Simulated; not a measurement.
# N4Br4H16, a composed functional: a self-consistent calculation at fixed positions

Program: an electronic-structure code (development build), plane waves with its own PAW datasets. The cell is a slab in vacuum. It was generated, and needn't be a real material.

## Input

Lengths are in Å, energies in eV and positions fractional. Keys for the starting density, mixing and convergence are left out.

```yaml
crystal:
  lattice:
    - [4.130654, 0.0, 0.0]
    - [-0.154591, 4.100778, 0.0]
    - [0.0, 0.0, 32.00356456]
  atoms:
    - { symbol: "N", position: [0.021513, 0.964411, 0.33033312] }
    - { symbol: "N", position: [0.058962, 0.922013, 0.4586974] }
    - { symbol: "N", position: [0.105031, 0.869216, 0.58609198] }
    - { symbol: "N", position: [0.139262, 0.824527, 0.71555855] }
    - { symbol: Br, position: [0.504932, 0.49815, 0.26559542] }
    - { symbol: Br, position: [0.544401, 0.442558, 0.39416212] }
    - { symbol: Br, position: [0.580772, 0.396655, 0.52217016] }
    - { symbol: Br, position: [0.618523, 0.345006, 0.65080936] }
    - { symbol: H, position: [0.178736, 0.112081, 0.34965384] }
    - { symbol: H, position: [0.212804, 0.054009, 0.47778122] }
    - { symbol: H, position: [0.253963, 0.006377, 0.6059307] }
    - { symbol: H, position: [0.288182, 0.96708, 0.73354891] }
    - { symbol: H, position: [0.168684, 0.828074, 0.31186808] }
    - { symbol: H, position: [0.207464, 0.780471, 0.43947922] }
    - { symbol: H, position: [0.245982, 0.733965, 0.56855598] }
    - { symbol: H, position: [0.286583, 0.677639, 0.69608756] }
    - { symbol: H, position: [0.886806, 0.809065, 0.3496945] }
    - { symbol: H, position: [0.916662, 0.760531, 0.4774683] }
    - { symbol: H, position: [0.955303, 0.717098, 0.60621445] }
    - { symbol: H, position: [0.989966, 0.668504, 0.73440459] }
    - { symbol: H, position: [0.866933, 0.119816, 0.31162676] }
    - { symbol: H, position: [0.911417, 0.077301, 0.43969579] }
    - { symbol: H, position: [0.947259, 0.033424, 0.56842603] }
    - { symbol: H, position: [0.982338, 0.984233, 0.6955289] }
kpoints:
  mp_grid: { grid: [4, 5, 1], shift: [0.0, 0.0, 0.0] }
magnetization:
  spin_polarized: false
scf:
  occupations: { method: gaussian, width: 0.0126 }
  lower_state_search: "off"
hamiltonian:
  pseudopotentials: { kind: paw }
  xc: { exchange: { pbe: 0.65, slater: 0.35 }, correlation: vwn5 }
efield:
  axis: 3
  dipole_correction: true
basis:
  ecutwfc: 420
```

## Result

- Free energy: -12919.8462 eV per cell, -538.3269 eV per atom (its zero depends on the PAW datasets)
- Energy extrapolated to zero smearing: -12919.8453 eV per cell
- Valence electrons: 64
- k-points at the start of the run: 11
- Spin: not polarised

Electrons near each atom are the smooth valence density's integral over a sphere (radii in Å: N 1.02, Br 1.40, H 0.66). The spheres may overlap, only waves up to 11 Å⁻¹ are summed, and the values aren't ionic charges.

| Atom | Electrons |
|---|---|
| N 1 | 5.55 |
| N 2 | 5.56 |
| N 3 | 5.56 |
| N 4 | 5.50 |
| Br 5 | 5.90 |
| Br 6 | 6.09 |
| Br 7 | 6.09 |
| Br 8 | 6.08 |
| H 9 | 0.86 |
| H 10 | 0.94 |
| H 11 | 0.91 |
| H 12 | 0.95 |
| H 13 | 0.92 |
| H 14 | 0.87 |
| H 15 | 0.99 |
| H 16 | 0.84 |
| H 17 | 0.91 |
| H 18 | 0.87 |
| H 19 | 0.84 |
| H 20 | 0.86 |
| H 21 | 0.79 |
| H 22 | 0.81 |
| H 23 | 0.77 |
| H 24 | 0.74 |

Long-wave Fourier components of the smooth valence density, as its integral over the cell times exp(-iG·r), in electrons:

| h k l | d, Å | Re | Im |
|---|---|---|---|
| 0 0 1 | 32.004 | -39.6 | -1.42 |
| 0 0 2 | 16.002 | -1.56 | -0.11 |
| 0 0 3 | 10.668 | 12.8 | 1.25 |
| 0 0 4 | 8.001 | 1.63 | 0.29 |
| 0 0 5 | 6.401 | -7.53 | -0.89 |
| 0 0 6 | 5.334 | -1.52 | -0.37 |
| 0 0 7 | 4.572 | 6.09 | -1.21 |
| 1 0 0 | 4.128 | 2.99 | -4.04 |
| 0 1 0 | 4.101 | 2.21 | 5.03 |
| 1 0 1 | 4.094 | 0.08 | 4.76 |
| 1 0 -1 | 4.094 | -5.62 | -2.03 |
| 0 1 1 | 4.067 | -5.52 | 1.00 |
| 0 1 -1 | 4.067 | 0.28 | -4.48 |
| 0 0 8 | 4.000 | -0.62 | 5.09 |

This state isn't known to be the ground state.
